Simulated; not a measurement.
# Si2Mg4Cd4As3K, PBE: a self-consistent calculation at fixed positions

Program: an electronic-structure code (development build), plane waves with its own PAW datasets. The cell is a stack of two films. It was generated, and needn't be a real material.

## Input

Lengths are in Å, energies in eV and positions fractional. Keys for the starting density, mixing and convergence are left out.

```yaml
crystal:
  lattice:
    - [4.671785, 0.158669, -0.005663]
    - [2.198478, -3.805176, 0.010541]
    - [-0.024787, -0.067593, 19.125347]
  atoms:
    - { symbol: Si, position: [0.558225, 0.429284, 0.162472] }
    - { symbol: Si, position: [0.885035, 0.789701, 0.353067] }
    - { symbol: Mg, position: [0.551973, 0.471005, 0.025218] }
    - { symbol: Mg, position: [0.892073, 0.768805, 0.212005] }
    - { symbol: Mg, position: [0.221034, 0.099972, 0.116911] }
    - { symbol: Mg, position: [0.553773, 0.433919, 0.303979] }
    - { symbol: Cd, position: [0.128266, 0.44891, 0.583886] }
    - { symbol: Cd, position: [0.813467, 0.102447, 0.863892] }
    - { symbol: Cd, position: [0.131714, 0.461788, 0.967823] }
    - { symbol: Cd, position: [0.785094, 0.13466, 0.476249] }
    - { symbol: As, position: [0.139838, 0.475365, 0.835374] }
    - { symbol: As, position: [0.792741, 0.142975, 0.611513] }
    - { symbol: As, position: [0.143747, 0.485226, 0.4219] }
    - { symbol: K, position: [0.468079, 0.814093, 0.723652] }
kpoints:
  mp_grid: { grid: [5, 5, 1], shift: [0.0, 0.0, 0.5] }
magnetization:
  spin_polarized: false
scf:
  occupations: { method: fermi_dirac }
  lower_state_search: "off"
hamiltonian:
  pseudopotentials: { kind: paw }
  xc: pbe
basis:
  ecutwfc: 420
```

## Result

- Free energy: -58088.0952 eV per cell, -4149.1497 eV per atom (its zero depends on the PAW datasets)
- Energy extrapolated to zero smearing: -58088.0177 eV per cell
- Valence electrons: 182
- k-points at the start of the run: 13
- Spin: not polarised

Electrons near each atom are the smooth valence density's integral over a sphere (radii in Å: Si 1.40, Mg 1.40, Cd 1.40, As 1.40, K 1.40). The spheres may overlap, only waves up to 11 Å⁻¹ are summed, and the values aren't ionic charges.

| Atom | Electrons |
|---|---|
| Si 1 | 3.31 |
| Si 2 | 4.18 |
| Mg 3 | 9.15 |
| Mg 4 | 8.94 |
| Mg 5 | 8.88 |
| Mg 6 | 8.93 |
| Cd 7 | 18.74 |
| Cd 8 | 18.75 |
| Cd 9 | 18.91 |
| Cd 10 | 18.77 |
| As 11 | 14.12 |
| As 12 | 14.10 |
| As 13 | 14.53 |
| K 14 | 7.85 |

Long-wave Fourier components of the smooth valence density, as its integral over the cell times exp(-iG·r), in electrons:

| h k l | d, Å | Re | Im |
|---|---|---|---|
| 0 0 1 | 19.125 | -6.76 | 16.4 |
| 0 0 2 | 9.562 | 29.8 | 12.5 |
| 0 0 3 | 6.375 | -16.5 | 21.2 |
| 0 0 4 | 4.781 | -15.9 | -3.80 |
| 1 0 0 | 4.125 | 35.6 | 3.19 |
| 1 0 -1 | 4.036 | -7.65 | -28.2 |
| 1 0 1 | 4.027 | -5.79 | -3.17 |
| 1 1 0 | 3.880 | 2.23 | 46.8 |
| 0 1 0 | 3.877 | -29.5 | -36.2 |
| 0 0 5 | 3.825 | 23.6 | -21.6 |
| 0 1 1 | 3.805 | 4.62 | 12.4 |
| 1 1 1 | 3.803 | -14.0 | -14.4 |
| 1 1 -1 | 3.801 | -1.42 | -9.18 |
| 0 1 -1 | 3.795 | -18.9 | 4.60 |

This state isn't known to be the ground state.
